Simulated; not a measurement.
# ORb, PBE: a self-consistent calculation at fixed positions

Program: an electronic-structure code (development build), plane waves with its own PAW datasets. The cell is a known structure type with other elements put in, at an estimated volume. It was generated, and needn't be a real material.

## Input

Lengths are in Å, energies in eV and positions fractional. Keys for the starting density, mixing and convergence are left out.

```yaml
crystal:
  lattice:
    - [0.0, 2.909299, 2.909299]
    - [2.909299, 0.0, 2.909299]
    - [2.909299, 2.909299, 0.0]
  atoms:
    - { symbol: O, position: [0.0, 0.0, 0.0] }
    - { symbol: Rb, position: [0.5, 0.5, 0.5] }
kpoints:
  mp_grid: { grid: [5, 5, 5], shift: [0.0, 0.0, 0.0] }
magnetization:
  spin_polarized: false
scf:
  occupations: { method: fermi_dirac }
  lower_state_search: "off"
hamiltonian:
  pseudopotentials: { kind: paw }
  xc: pbe
basis:
  ecutwfc: 420
```

## Result

- Free energy: -3833.2313 eV per cell, -1916.6157 eV per atom (its zero depends on the PAW datasets)
- Energy extrapolated to zero smearing: -3833.1286 eV per cell
- Valence electrons: 15
- k-points at the start of the run: 10
- Spin: not polarised

Electrons near each atom are the smooth valence density's integral over a sphere (radii in Å: O 0.95, Rb 1.40). The spheres may overlap, only waves up to 11 Å⁻¹ are summed, and the values aren't ionic charges.

| Atom | Electrons |
|---|---|
| O 1 | 5.35 |
| Rb 2 | 7.48 |

Long-wave Fourier components of the smooth valence density, as the integral over the cell of the density times exp(-iG·r), in electrons:

| h k l | d, Å | Re | Im |
|---|---|---|---|
| 0 1 1 | 2.909 | 8.40 | 0.00 |
| 1 0 1 | 2.909 | 8.40 | 0.00 |
| 1 1 0 | 2.909 | 8.40 | 0.00 |
| 0 1 -1 | 2.057 | 5.01 | 0.00 |
| 1 0 -1 | 2.057 | 5.01 | 0.00 |
| 1 1 2 | 2.057 | 5.01 | 0.00 |
| 1 -1 0 | 2.057 | 5.01 | 0.00 |
| 1 2 1 | 2.057 | 5.01 | 0.00 |
| 2 1 1 | 2.057 | 5.01 | 0.00 |
| 0 1 2 | 1.754 | 1.22 | 0.00 |
| 0 2 1 | 1.754 | 1.22 | 0.00 |
| 1 0 2 | 1.754 | 1.22 | 0.00 |
| 1 1 -1 | 1.754 | 1.22 | 0.00 |
| 1 2 0 | 1.754 | 1.22 | 0.00 |

This state isn't known to be the ground state.
